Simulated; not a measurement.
# Ni2Ti2O6, PBE +U: a self-consistent calculation at fixed positions

Program: an electronic-structure code (development build), plane waves with its own PAW datasets. The cell matches entry 9007389 of the Crystallography Open Database, at 1.012 times its volume per atom.

## Input

Lengths are in Å, energies in eV and positions fractional. Keys for the starting density, mixing and convergence are left out.

```yaml
crystal:
  lattice:
    - [2.52598984, 1.45837876, 4.61563265]
    - [-2.52598984, 1.45837876, 4.61563265]
    - [0.0, -2.91675753, 4.61563265]
  atoms:
    - { symbol: Ni, position: [0.3506, 0.3506, 0.3506] }
    - { symbol: Ni, position: [0.6494, 0.6494, 0.6494] }
    - { symbol: Ti, position: [0.1445, 0.1445, 0.1445] }
    - { symbol: Ti, position: [0.8555, 0.8555, 0.8555] }
    - { symbol: O, position: [0.5606, 0.9482, 0.2277] }
    - { symbol: O, position: [0.2277, 0.5606, 0.9482] }
    - { symbol: O, position: [0.9482, 0.2277, 0.5606] }
    - { symbol: O, position: [0.4394, 0.0518, 0.7723] }
    - { symbol: O, position: [0.7723, 0.4394, 0.0518] }
    - { symbol: O, position: [0.0518, 0.7723, 0.4394] }
kpoints:
  mp_grid: { grid: [4, 4, 4], shift: [0.0, 0.0, 0.0] }
magnetization:
  spin_polarized: true
scf:
  occupations: { method: fermi_dirac, width: 0.0397 }
hamiltonian:
  pseudopotentials: { kind: paw }
  xc: pbe
  hubbard:
    projectors: atomic
    sites:
      - { species: Ni, l: d, u: 7.68, j: 0.97 }
      - { species: Ti, l: d, u: 5.01, j: 0.94 }
basis:
  ecutwfc: 420
```

## Result

- Free energy: -20078.0514 eV per cell, -2007.8051 eV per atom (its zero depends on the PAW datasets)
- Energy extrapolated to zero smearing: -20078.0514 eV per cell
- Valence electrons: 96
- k-points at the start of the run: 14
- Spin: collinear
- Total spin moment of the cell: about 4.0 μB

Electrons near each atom are the smooth valence density's integral over a sphere (radii in Å: Ni 1.38, Ti 1.40, O 0.95). The spheres may overlap, only waves up to 11 Å⁻¹ are summed, and the values aren't ionic charges. The spin moments are the program's own, from other spheres that don't overlap.

| Atom | Electrons | Spin moment, μB |
|---|---|---|
| Ni 1 | 17.45 | 1.73 |
| Ni 2 | 17.45 | 1.73 |
| Ti 3 | 12.04 | 0.05 |
| Ti 4 | 12.04 | 0.05 |
| O 5 | 5.78 | 0.03 |
| O 6 | 5.78 | 0.03 |
| O 7 | 5.78 | 0.03 |
| O 8 | 5.78 | 0.03 |
| O 9 | 5.78 | 0.03 |
| O 10 | 5.78 | 0.03 |

Long-wave Fourier components of the smooth valence density, as its integral over the cell times exp(-iG·r), in electrons:

| h k l | d, Å | Re | Im |
|---|---|---|---|
| 1 1 1 | 4.616 | 9.86 | 0.00 |
| 0 0 1 | 4.172 | -5.43 | 0.00 |
| 0 1 0 | 4.172 | -5.43 | 0.00 |
| 1 0 0 | 4.172 | -5.43 | 0.00 |
| 0 1 1 | 3.699 | -15.9 | 0.00 |
| 1 0 1 | 3.699 | -15.9 | 0.00 |
| 1 1 0 | 3.699 | -15.9 | 0.00 |
| 1 1 2 | 2.715 | -30.1 | 0.00 |
| 1 2 1 | 2.715 | -30.1 | 0.00 |
| 2 1 1 | 2.715 | -30.1 | 0.00 |
| 0 1 -1 | 2.526 | 25.4 | 0.00 |
| 1 0 -1 | 2.526 | 25.4 | 0.00 |
| 1 -1 0 | 2.526 | 25.4 | 0.00 |
| 1 2 2 | 2.340 | -2.35 | 0.00 |

This state isn't known to be the ground state.
